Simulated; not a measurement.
# Pr3Mg3Pt3, PBE: a self-consistent calculation at fixed positions

Program: an electronic-structure code (development build), plane waves with its own PAW datasets. The cell matches entry 7222778 of the Crystallography Open Database, at 0.980 times its volume per atom.

## Input

Lengths are in Å, energies in eV and positions fractional. Keys for the starting density, mixing and convergence are left out.

```yaml
crystal:
  lattice:
    - [7.47262822, 0.0, 0.0]
    - [-3.73631411, 6.47149032, 0.0]
    - [0.0, 0.0, 4.09875158]
  atoms:
    - { symbol: Pr, position: [0.5862, 0.0, 0.0] }
    - { symbol: Pr, position: [0.4138, 0.4138, 0.0] }
    - { symbol: Pr, position: [0.0, 0.5862, 0.0] }
    - { symbol: Mg, position: [0.2391, 0.0, 0.5] }
    - { symbol: Mg, position: [0.7609, 0.7609, 0.5] }
    - { symbol: Mg, position: [0.0, 0.2391, 0.5] }
    - { symbol: Pt, position: [0.0, 0.0, 0.0] }
    - { symbol: Pt, position: [0.6667, 0.3333, 0.5] }
    - { symbol: Pt, position: [0.3333, 0.6667, 0.5] }
kpoints:
  mp_grid: { grid: [3, 3, 5], shift: [0.0, 0.0, 0.5] }
magnetization:
  spin_polarized: true
scf:
  occupations: { method: fermi_dirac }
hamiltonian:
  pseudopotentials: { kind: paw }
  xc: pbe
basis:
  ecutwfc: 420
```

## Result

- Free energy: -64152.1315 eV per cell, -7128.0146 eV per atom (its zero depends on the PAW datasets)
- Energy extrapolated to zero smearing: -64151.8166 eV per cell
- Valence electrons: 123
- k-points at the start of the run: 23 (the crystal's symmetry wasn't imposed)
- Spin: collinear
- Total spin moment of the cell: about 7.2 μB

Electrons near each atom are the smooth valence density's integral over a sphere (radii in Å: Pr 1.40, Mg 1.40, Pt 1.40). The spheres may overlap, only waves up to 11 Å⁻¹ are summed, and the values aren't ionic charges. The spin moments are the program's own, from other spheres that don't overlap.

| Atom | Electrons | Spin moment, μB |
|---|---|---|
| Pr 1 | 10.49 | 2.14 |
| Pr 2 | 10.48 | 2.14 |
| Pr 3 | 10.49 | 2.14 |
| Mg 4 | 9.11 | 0.02 |
| Mg 5 | 9.11 | 0.01 |
| Mg 6 | 9.11 | 0.02 |
| Pt 7 | 17.07 | -0.01 |
| Pt 8 | 17.02 | -0.03 |
| Pt 9 | 17.01 | -0.03 |

Long-wave Fourier components of the smooth valence density, as its integral over the cell times exp(-iG·r), in electrons:

| h k l | d, Å | Re | Im |
|---|---|---|---|
| 0 1 0 | 6.471 | 2.80 | 0.00 |
| 1 0 0 | 6.471 | 2.81 | 0.00 |
| 1 -1 0 | 6.471 | 2.78 | 0.00 |
| 0 0 1 | 4.099 | -13.9 | 0.00 |
| 1 1 0 | 3.736 | 23.0 | -0.47 |
| 1 -2 0 | 3.736 | 23.0 | -0.47 |
| 2 -1 0 | 3.736 | 23.0 | 0.47 |
| 0 1 1 | 3.463 | 11.2 | 0.00 |
| 0 1 -1 | 3.463 | 11.2 | 0.00 |
| 1 0 1 | 3.463 | 11.2 | 0.00 |
| 1 0 -1 | 3.463 | 11.2 | 0.00 |
| 1 -1 1 | 3.463 | 11.2 | 0.00 |
| 1 -1 -1 | 3.463 | 11.2 | 0.00 |
| 0 2 0 | 3.236 | 4.87 | 0.00 |

This state isn't known to be the ground state. An open f shell has many self-consistent states, and a run often ends in a higher one.
